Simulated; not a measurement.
# Sb4Ag2La2, a composed functional: a self-consistent calculation at fixed positions

Program: an electronic-structure code (development build), plane waves with its own PAW datasets. The cell is a known structure type with other elements put in, then strained and with its atoms displaced. It was generated, and needn't be a real material.

## Input

Lengths are in Å, energies in eV and positions fractional. Keys for the starting density, mixing and convergence are left out.

```yaml
crystal:
  lattice:
    - [4.1861, -0.077967, -0.009023]
    - [-0.077967, 4.308062, -0.001739]
    - [-0.022167, -0.004272, 10.953448]
  atoms:
    - { symbol: Sb, position: [0.801897, 0.254861, 0.013977] }
    - { symbol: Sb, position: [0.237303, 0.761114, 0.992096] }
    - { symbol: Ag, position: [0.743298, 0.212159, 0.500776] }
    - { symbol: Ag, position: [0.225495, 0.771541, 0.508327] }
    - { symbol: Sb, position: [0.252038, 0.273327, 0.665262] }
    - { symbol: Sb, position: [0.703741, 0.738886, 0.322665] }
    - { symbol: La, position: [0.245601, 0.24069, 0.251071] }
    - { symbol: La, position: [0.753708, 0.75903, 0.771918] }
kpoints:
  mp_grid: { grid: [4, 4, 2], shift: [0.0, 0.0, 0.5] }
magnetization:
  spin_polarized: false
scf:
  occupations: { method: fermi_dirac, width: 0.1418 }
  lower_state_search: "off"
hamiltonian:
  pseudopotentials: { kind: paw }
  xc: { exchange: r2scan, correlation: pbesol }
basis:
  ecutwfc: 500
```

## Result

- Free energy: -53814.4240 eV per cell, -6726.8030 eV per atom (its zero depends on the PAW datasets)
- Energy extrapolated to zero smearing: -53814.3857 eV per cell
- Valence electrons: 120
- k-points at the start of the run: 16
- Spin: not polarised

Electrons near each atom are the smooth valence density's integral over a sphere (radii in Å: Sb 1.40, Ag 1.40, La 1.40). The spheres may overlap, only waves up to 11 Å⁻¹ are summed, and the values aren't ionic charges.

| Atom | Electrons |
|---|---|
| Sb 1 | 13.22 |
| Sb 2 | 13.24 |
| Ag 3 | 18.19 |
| Ag 4 | 18.19 |
| Sb 5 | 13.38 |
| Sb 6 | 13.38 |
| La 7 | 8.29 |
| La 8 | 8.25 |

Long-wave Fourier components of the smooth valence density, as its integral over the cell times exp(-iG·r), in electrons:

| h k l | d, Å | Re | Im |
|---|---|---|---|
| 0 0 1 | 10.953 | -20.4 | -0.11 |
| 0 0 2 | 5.477 | 28.8 | -1.65 |
| 0 1 0 | 4.306 | 4.44 | 0.37 |
| 1 0 0 | 4.184 | 3.10 | -0.85 |
| 0 1 -1 | 4.009 | -9.10 | 1.81 |
| 0 1 1 | 4.006 | 1.27 | 0.76 |
| 1 0 -1 | 3.914 | -5.17 | -1.50 |
| 1 0 1 | 3.903 | 13.4 | 3.52 |
| 0 0 3 | 3.651 | 10.0 | 4.13 |
| 0 1 -2 | 3.386 | 24.9 | -1.47 |
| 0 1 2 | 3.384 | -12.8 | -0.11 |
| 1 0 -2 | 3.332 | 22.6 | 1.62 |
| 1 0 2 | 3.318 | -8.89 | -3.87 |
| 1 -1 0 | 3.057 | -16.6 | 3.34 |

This state isn't known to be the ground state.
